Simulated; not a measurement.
# La4Zn10Pb2, r2SCAN: a self-consistent calculation at fixed positions

Program: an electronic-structure code (development build), plane waves with its own PAW datasets. The cell is a crystal's, with a point defect. It was generated, and needn't be a real material.

## Input

Lengths are in Å, energies in eV and positions fractional. Keys for the starting density, mixing and convergence are left out.

```yaml
crystal:
  lattice:
    - [4.623622, 0.032997, -0.061417]
    - [2.250825, -8.583517, -0.048721]
    - [0.123671, -0.019625, -9.209041]
  atoms:
    - { symbol: La, position: [0.797472, 0.396401, 0.743116] }
    - { symbol: La, position: [0.206056, 0.591694, 0.247027] }
    - { symbol: La, position: [0.998713, 0.000222, 0.026297] }
    - { symbol: Zn, position: [0.95064, 0.008617, 0.471033] }
    - { symbol: Pb, position: [0.432185, 0.111509, 0.780923] }
    - { symbol: Pb, position: [0.576556, 0.874646, 0.24374] }
    - { symbol: Zn, position: [0.167822, 0.605701, 0.870634] }
    - { symbol: La, position: [0.852405, 0.348504, 0.384661] }
    - { symbol: Zn, position: [0.822192, 0.373718, 0.115794] }
    - { symbol: Zn, position: [0.177867, 0.631375, 0.623066] }
    - { symbol: Zn, position: [0.305681, 0.334177, 0.003045] }
    - { symbol: Zn, position: [0.664725, 0.657939, 0.479222] }
    - { symbol: Zn, position: [0.669551, 0.67817, 0.022891] }
    - { symbol: Zn, position: [0.350243, 0.340433, 0.527066] }
    - { symbol: Zn, position: [0.571896, 0.793326, 0.75661] }
    - { symbol: Zn, position: [0.369216, 0.202043, 0.247462] }
kpoints:
  mp_grid: { grid: [4, 2, 2], shift: [0.5, 0.0, 0.5] }
magnetization:
  spin_polarized: false
scf:
  occupations: { method: cold, width: 0.0732 }
  lower_state_search: "off"
hamiltonian:
  pseudopotentials: { kind: paw }
  xc: r2scan
basis:
  ecutwfc: 500
```

## Result

- Free energy: -82157.5229 eV per cell, -5134.8452 eV per atom (its zero depends on the PAW datasets)
- Energy extrapolated to zero smearing: -82157.5189 eV per cell
- Valence electrons: 192
- k-points at the start of the run: 8
- Spin: not polarised

Electrons near each atom are the smooth valence density's integral over a sphere (radii in Å: La 1.40, Zn 1.40, Pb 1.40). The spheres may overlap, only waves up to 11 Å⁻¹ are summed, and the values aren't ionic charges.

| Atom | Electrons |
|---|---|
| La 1 | 8.23 |
| La 2 | 8.27 |
| La 3 | 8.14 |
| Zn 4 | 10.85 |
| Pb 5 | 12.15 |
| Pb 6 | 12.23 |
| Zn 7 | 11.36 |
| La 8 | 8.64 |
| Zn 9 | 11.55 |
| Zn 10 | 11.33 |
| Zn 11 | 11.38 |
| Zn 12 | 11.32 |
| Zn 13 | 11.31 |
| Zn 14 | 11.46 |
| Zn 15 | 11.06 |
| Zn 16 | 11.30 |

Long-wave Fourier components of the smooth valence density, as its integral over the cell times exp(-iG·r), in electrons:

| h k l | d, Å | Re | Im |
|---|---|---|---|
| 0 0 1 | 9.207 | 2.77 | -3.06 |
| 0 1 0 | 8.599 | -22.7 | -0.44 |
| 0 1 1 | 6.298 | -12.8 | -6.68 |
| 0 1 -1 | 6.270 | 10.4 | 3.76 |
| 0 0 2 | 4.603 | 2.77 | -3.11 |
| 1 0 0 | 4.480 | -16.1 | -2.95 |
| 1 1 0 | 4.448 | -24.7 | 2.50 |
| 0 2 0 | 4.300 | -14.4 | -3.91 |
| 1 0 1 | 4.068 | 8.49 | -4.74 |
| 0 1 2 | 4.066 | -16.3 | 5.80 |
| 0 1 -2 | 4.051 | -13.1 | -11.2 |
| 1 1 1 | 4.048 | -19.7 | -3.83 |
| 1 0 -1 | 3.990 | -13.4 | 1.42 |
| 1 1 -1 | 3.963 | -1.22 | -6.01 |

This state isn't known to be the ground state.
